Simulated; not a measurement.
# Ce2PtTiMn4, r2SCAN: a self-consistent calculation at fixed positions

Program: an electronic-structure code (development build), plane waves with its own PAW datasets. The cell is a crystal's, with a point defect. It was generated, and needn't be a real material.

## Input

Lengths are in Å, energies in eV and positions fractional. Keys for the starting density, mixing and convergence are left out.

```yaml
crystal:
  lattice:
    - [4.259827, 0.001672, 0.000789]
    - [2.126654, -8.289987, -0.009702]
    - [-0.000779, -0.005119, -4.222698]
  atoms:
    - { symbol: Ce, position: [0.108322, 0.79604, 0.758531] }
    - { symbol: Ce, position: [0.906156, 0.210287, 0.24738] }
    - { symbol: Pt, position: [0.320979, 0.375282, 0.749697] }
    - { symbol: Ti, position: [0.666638, 0.635027, 0.247967] }
    - { symbol: Mn, position: [0.766562, 0.508885, 0.736507] }
    - { symbol: Mn, position: [0.248745, 0.490101, 0.252027] }
    - { symbol: Mn, position: [0.464553, 0.084219, 0.761459] }
    - { symbol: Mn, position: [0.545078, 0.91249, 0.277781] }
kpoints:
  mp_grid: { grid: [4, 2, 4], shift: [0.5, 0.5, 0.5] }
magnetization:
  spin_polarized: false
scf:
  occupations: { method: fermi_dirac, width: 0.0315 }
  lower_state_search: standard
hamiltonian:
  pseudopotentials: { kind: paw }
  xc: r2scan
basis:
  ecutwfc: 500
```

## Result

- Free energy: -43831.9055 eV per cell, -5478.9882 eV per atom (its zero depends on the PAW datasets)
- Energy extrapolated to zero smearing: -43831.8829 eV per cell
- Valence electrons: 114
- k-points at the start of the run: 16
- Spin: not polarised

Electrons near each atom are the smooth valence density's integral over a sphere (radii in Å: Ce 1.40, Pt 1.40, Ti 1.40, Mn 1.40). The spheres may overlap, only waves up to 11 Å⁻¹ are summed, and the values aren't ionic charges.

| Atom | Electrons |
|---|---|
| Ce 1 | 9.29 |
| Ce 2 | 9.25 |
| Pt 3 | 17.43 |
| Ti 4 | 11.43 |
| Mn 5 | 14.97 |
| Mn 6 | 15.05 |
| Mn 7 | 14.54 |
| Mn 8 | 14.57 |

Long-wave Fourier components of the smooth valence density, as its integral over the cell times exp(-iG·r), in electrons:

| h k l | d, Å | Re | Im |
|---|---|---|---|
| 0 1 0 | 8.291 | -17.7 | -3.38 |
| 0 0 1 | 4.223 | -1.89 | 4.74 |
| 0 2 0 | 4.145 | 22.8 | 5.56 |
| 1 0 0 | 4.127 | -21.5 | -4.32 |
| 1 1 0 | 4.125 | -22.8 | 4.14 |
| 0 1 1 | 3.767 | 14.3 | -4.17 |
| 0 1 -1 | 3.759 | -13.9 | 1.67 |
| 1 -1 0 | 3.375 | -0.36 | 3.13 |
| 1 2 0 | 3.373 | 2.73 | -1.75 |
| 0 2 1 | 2.962 | -3.59 | -0.65 |
| 0 2 -1 | 2.955 | 0.14 | -3.72 |
| 1 0 -1 | 2.953 | -4.43 | -0.90 |
| 1 1 1 | 2.951 | -6.17 | -0.41 |
| 1 1 -1 | 2.950 | 8.97 | 3.26 |

This state isn't known to be the ground state.
